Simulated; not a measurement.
# O8P2Sc2, r2SCAN: a self-consistent calculation at fixed positions

Program: an electronic-structure code (development build), plane waves with its own PAW datasets. The cell is strained, with displaced atoms. It was generated, and needn't be a real material.

## Input

Lengths are in Å, energies in eV and positions fractional. Keys for the starting density, mixing and convergence are left out.

```yaml
crystal:
  lattice:
    - [-3.259844, 3.310256, 3.027942]
    - [3.181151, -3.26718, 2.889744]
    - [3.317861, 3.325197, -2.979055]
  atoms:
    - { symbol: O, position: [0.539305, 0.344246, 0.200293] }
    - { symbol: O, position: [0.09448, 0.404492, 0.305583] }
    - { symbol: O, position: [0.148392, 0.345111, 0.803172] }
    - { symbol: O, position: [0.101391, 0.799505, 0.704892] }
    - { symbol: O, position: [0.206229, 0.901372, 0.307922] }
    - { symbol: O, position: [0.659106, 0.460601, 0.814015] }
    - { symbol: O, position: [0.602694, 0.90853, 0.69718] }
    - { symbol: O, position: [0.651398, 0.84381, 0.191653] }
    - { symbol: P, position: [0.496575, 0.500297, 0.000865] }
    - { symbol: P, position: [0.257177, 0.750071, 0.503925] }
    - { symbol: Sc, position: [0.006492, 0.012703, 0.007413] }
    - { symbol: Sc, position: [0.749303, 0.237788, 0.493307] }
kpoints:
  mp_grid: { grid: [4, 4, 4], shift: [0.0, 0.0, 0.0] }
magnetization:
  spin_polarized: false
scf:
  occupations: { method: fermi_dirac }
  lower_state_search: "off"
hamiltonian:
  pseudopotentials: { kind: paw }
  xc: r2scan
basis:
  ecutwfc: 500
```

## Result

- Free energy: -10364.1152 eV per cell, -863.6763 eV per atom (its zero depends on the PAW datasets)
- Energy extrapolated to zero smearing: -10364.1152 eV per cell
- Valence electrons: 80
- k-points at the start of the run: 36
- Spin: not polarised

Electrons near each atom are the smooth valence density's integral over a sphere (radii in Å: O 0.95, P 1.39, Sc 1.40). The spheres may overlap, only waves up to 11 Å⁻¹ are summed, and the values aren't ionic charges.

| Atom | Electrons |
|---|---|
| O 1 | 5.89 |
| O 2 | 5.99 |
| O 3 | 5.90 |
| O 4 | 5.87 |
| O 5 | 5.91 |
| O 6 | 5.90 |
| O 7 | 5.92 |
| O 8 | 6.01 |
| P 9 | 9.11 |
| P 10 | 9.09 |
| Sc 11 | 9.76 |
| Sc 12 | 9.74 |

Long-wave Fourier components of the smooth valence density, as the integral over the cell of the density times exp(-iG·r), in electrons:

| h k l | d, Å | Re | Im |
|---|---|---|---|
| 0 0 1 | 4.684 | 0.45 | -0.59 |
| 1 -1 0 | 4.601 | -0.15 | 0.86 |
| 1 0 0 | 4.449 | 2.99 | 2.62 |
| 1 0 -1 | 4.434 | 2.76 | -3.01 |
| 0 1 -1 | 4.383 | 2.45 | 2.45 |
| 0 1 0 | 4.316 | 3.67 | -3.46 |
| 1 -1 1 | 3.317 | 21.0 | -0.62 |
| 1 -1 -1 | 3.248 | 20.8 | -0.28 |
| 1 1 -1 | 2.958 | -0.31 | -0.89 |
| 1 0 1 | 2.660 | -0.64 | 1.03 |
| 0 1 -2 | 2.658 | -1.09 | 1.41 |
| 2 -1 0 | 2.655 | -1.52 | 1.02 |
| 1 0 -2 | 2.651 | -0.86 | -0.63 |
| 2 -1 -1 | 2.634 | -0.58 | -1.17 |

This state isn't known to be the ground state.
